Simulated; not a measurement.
# Hg2Cs4Se4, Hartree-Fock: a self-consistent calculation at fixed positions

Program: an electronic-structure code (development build), plane waves with its own PAW datasets. The cell is strained, with displaced atoms. It was generated, and needn't be a real material.

## Input

Lengths are in Å, energies in eV and positions fractional. Keys for the starting density, mixing and convergence are left out.

```yaml
crystal:
  lattice:
    - [8.392418, -0.11741, -0.181846]
    - [-0.148184, 10.239832, -0.072029]
    - [-0.10467, -0.032849, 4.584909]
  atoms:
    - { symbol: Hg, position: [0.494724, 0.494345, 0.045809] }
    - { symbol: Hg, position: [0.981622, 0.997831, 0.004336] }
    - { symbol: Cs, position: [0.393794, 0.819608, 0.459584] }
    - { symbol: Cs, position: [0.607434, 0.168628, 0.475019] }
    - { symbol: Cs, position: [0.890349, 0.673423, 0.515821] }
    - { symbol: Cs, position: [0.096603, 0.338396, 0.510498] }
    - { symbol: Se, position: [0.245545, 0.597826, 0.000591] }
    - { symbol: Se, position: [0.791265, 0.400705, 0.979683] }
    - { symbol: Se, position: [0.731703, 0.912928, 0.006045] }
    - { symbol: Se, position: [0.281575, 0.110297, 0.995108] }
kpoints:
  mp_grid: { grid: [2, 1, 3], shift: [0, 0, 0] }
magnetization:
  spin_polarized: false
scf:
  occupations: { method: fermi_dirac }
hamiltonian:
  pseudopotentials: { kind: paw }
  xc: hf
basis:
  ecutwfc: 420
```

## Result

The hybrid ran on the mesh above. Its free energy and density were then corrected to a 2×2×4 mesh, by adding the change that a PBE run showed between the two meshes.

- Free energy: -71515.1508 eV per cell, -7151.5151 eV per atom (its zero depends on the PAW datasets)
- Valence electrons: 140
- k-points at the start of the run: 4
- Spin: not polarised

Electrons near each atom are the smooth valence density's integral over a sphere (radii in Å: Hg 1.40, Cs 1.40, Se 1.40). The spheres may overlap, only waves up to 11 Å⁻¹ are summed, and the values aren't ionic charges.

| Atom | Electrons |
|---|---|
| Hg 1 | 18.56 |
| Hg 2 | 18.66 |
| Cs 3 | 6.69 |
| Cs 4 | 6.69 |
| Cs 5 | 6.69 |
| Cs 6 | 6.68 |
| Se 7 | 15.15 |
| Se 8 | 14.97 |
| Se 9 | 15.27 |
| Se 10 | 14.95 |

Long-wave Fourier components of the smooth valence density, as its integral over the cell times exp(-iG·r), in electrons:

| h k l | d, Å | Re | Im |
|---|---|---|---|
| 0 1 0 | 10.236 | -0.66 | -1.92 |
| 1 0 0 | 8.383 | -0.34 | 1.72 |
| 1 -1 0 | 6.580 | 17.6 | 5.24 |
| 1 1 0 | 6.396 | 18.1 | 4.29 |
| 0 2 0 | 5.118 | 38.8 | 0.31 |
| 0 0 1 | 4.581 | 64.2 | -4.71 |
| 1 -2 0 | 4.426 | 39.8 | 0.04 |
| 1 2 0 | 4.313 | -38.5 | 8.62 |
| 0 1 -1 | 4.205 | -0.57 | -3.36 |
| 2 0 0 | 4.192 | -14.7 | 12.6 |
| 0 1 1 | 4.158 | 2.70 | -0.85 |
| 1 0 -1 | 4.098 | 1.13 | -5.88 |
| 1 0 1 | 3.946 | -1.34 | 6.77 |
| 2 -1 0 | 3.919 | 6.14 | -0.35 |

This state isn't known to be the ground state.
